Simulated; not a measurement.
# Ba2CaMoO6, a composed functional: a self-consistent calculation at fixed positions

Program: an electronic-structure code (development build), plane waves with its own PAW datasets. The cell matches entry 1563078 of the Crystallography Open Database, at 1.044 times its volume per atom.

## Input

Lengths are in Å, energies in eV and positions fractional. Keys for the starting density, mixing and convergence are left out.

```yaml
crystal:
  lattice:
    - [0.0, 4.251366, 4.251366]
    - [4.251366, 0.0, 4.251366]
    - [4.251366, 4.251366, 0.0]
  atoms:
    - { symbol: Ba, position: [0.25, 0.25, 0.25] }
    - { symbol: Ba, position: [0.75, 0.75, 0.75] }
    - { symbol: Ca, position: [0.0, 0.0, 0.0] }
    - { symbol: Mo, position: [0.5, 0.5, 0.5], spin: 2.0 }
    - { symbol: O, position: [0.72814, 0.27186, 0.27186] }
    - { symbol: O, position: [0.27186, 0.72814, 0.27186] }
    - { symbol: O, position: [0.27186, 0.72814, 0.72814] }
    - { symbol: O, position: [0.72814, 0.27186, 0.72814] }
    - { symbol: O, position: [0.27186, 0.27186, 0.72814] }
    - { symbol: O, position: [0.72814, 0.72814, 0.27186] }
kpoints:
  mp_grid: { grid: [4, 4, 4], shift: [0.0, 0.0, 0.0] }
magnetization:
  spin_polarized: true
scf:
  occupations: { method: fermi_dirac, width: 0.0137 }
hamiltonian:
  pseudopotentials: { kind: paw }
  xc: { exchange: r2scan, correlation: pbe }
basis:
  ecutwfc: 500
```

## Result

- Free energy: -22142.0584 eV per cell, -2214.2058 eV per atom (its zero depends on the PAW datasets)
- Energy extrapolated to zero smearing: -22142.0584 eV per cell
- Valence electrons: 80
- k-points at the start of the run: 8
- Spin: collinear, with every site's spin moment under 0.01 μB

Electrons near each atom are the smooth valence density's integral over a sphere (radii in Å: Ba 1.40, Ca 1.40, Mo 1.40, O 0.95). The spheres may overlap, only waves up to 11 Å⁻¹ are summed, and the values aren't ionic charges.

| Atom | Electrons |
|---|---|
| Ba 1 | 7.32 |
| Ba 2 | 7.32 |
| Ca 3 | 8.69 |
| Mo 4 | 13.49 |
| O 5 | 5.74 |
| O 6 | 5.74 |
| O 7 | 5.74 |
| O 8 | 5.74 |
| O 9 | 5.74 |
| O 10 | 5.74 |

Long-wave Fourier components of the smooth valence density, as its integral over the cell times exp(-iG·r), in electrons:

| h k l | d, Å | Re | Im |
|---|---|---|---|
| 0 0 1 | 4.909 | -7.44 | 0.00 |
| 0 1 0 | 4.909 | -7.44 | 0.00 |
| 1 0 0 | 4.909 | -7.44 | 0.00 |
| 1 1 1 | 4.909 | -7.44 | 0.00 |
| 0 1 1 | 4.251 | 17.0 | 0.00 |
| 1 0 1 | 4.251 | 17.0 | 0.00 |
| 1 1 0 | 4.251 | 17.0 | 0.00 |
| 0 1 -1 | 3.006 | 11.4 | 0.00 |
| 1 0 -1 | 3.006 | 11.4 | 0.00 |
| 1 1 2 | 3.006 | 11.4 | 0.00 |
| 1 2 1 | 3.006 | 11.4 | 0.00 |
| 1 -1 0 | 3.006 | 11.4 | 0.00 |
| 2 1 1 | 3.006 | 11.4 | 0.00 |
| 1 2 2 | 2.564 | -0.25 | 0.00 |

This state isn't known to be the ground state.
